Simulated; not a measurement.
# Ge2Br2P4, revPBE0: a self-consistent calculation at fixed positions

Program: an electronic-structure code (development build), plane waves with its own PAW datasets. The cell is a known structure type with other elements put in, at an estimated volume. It was generated, and needn't be a real material.

## Input

Lengths are in Å, energies in eV and positions fractional. Keys for the starting density, mixing and convergence are left out.

```yaml
crystal:
  lattice:
    - [0.0, 5.908724, 0.0]
    - [5.908724, 0.0, 0.0]
    - [2.954362, 2.954362, -5.542646]
  atoms:
    - { symbol: Ge, position: [0.5, 0.5, 0.0] }
    - { symbol: Ge, position: [0.25, 0.75, 0.5] }
    - { symbol: Br, position: [0.0, 0.0, 0.0] }
    - { symbol: Br, position: [0.75, 0.25, 0.5] }
    - { symbol: P, position: [0.375, 0.4089, 0.75] }
    - { symbol: P, position: [0.5911, 0.125, 0.25] }
    - { symbol: P, position: [0.875, 0.8411, 0.75] }
    - { symbol: P, position: [0.1589, 0.625, 0.25] }
kpoints:
  mp_grid: { grid: [2, 2, 2], shift: [0, 0, 0] }
magnetization:
  spin_polarized: false
scf:
  occupations: { method: fermi_dirac }
hamiltonian:
  pseudopotentials: { kind: paw }
  xc: revpbe0
basis:
  ecutwfc: 420
```

## Result

The hybrid ran on the mesh above. Its free energy and density were then corrected to a 4×4×3 mesh, by adding the change that a revPBE run showed between the two meshes.

- Free energy: -17199.6512 eV per cell, -2149.9564 eV per atom (its zero depends on the PAW datasets)
- Valence electrons: 62
- k-points at the start of the run: 4
- Spin: not polarised

Electrons near each atom are the smooth valence density's integral over a sphere (radii in Å: Ge 1.40, Br 1.40, P 1.39). The spheres may overlap, only waves up to 11 Å⁻¹ are summed, and the values aren't ionic charges.

| Atom | Electrons |
|---|---|
| Ge 1 | 13.03 |
| Ge 2 | 13.03 |
| Br 3 | 6.08 |
| Br 4 | 6.08 |
| P 5 | 4.33 |
| P 6 | 4.33 |
| P 7 | 4.33 |
| P 8 | 4.33 |

Long-wave Fourier components of the smooth valence density, as its integral over the cell times exp(-iG·r), in electrons:

| h k l | d, Å | Re | Im |
|---|---|---|---|
| 0 1 0 | 5.214 | -7.93 | 7.92 |
| 0 1 1 | 5.214 | -7.92 | -7.92 |
| 1 0 0 | 5.214 | -7.92 | -7.93 |
| 1 0 1 | 5.214 | -7.92 | 7.92 |
| 1 1 0 | 3.336 | 27.0 | 8.25 |
| 1 1 2 | 3.336 | 27.0 | -8.25 |
| 1 -1 1 | 3.336 | 27.0 | 8.25 |
| 1 -1 -1 | 3.336 | 27.0 | -8.25 |
| 0 1 2 | 3.133 | -6.29 | 6.29 |
| 0 1 -1 | 3.133 | -6.29 | -6.29 |
| 1 0 2 | 3.133 | -6.29 | -6.29 |
| 1 0 -1 | 3.133 | -6.29 | 6.29 |
| 0 2 1 | 2.954 | 18.2 | 0.00 |
| 2 0 1 | 2.954 | 18.2 | 0.00 |

This state isn't known to be the ground state.
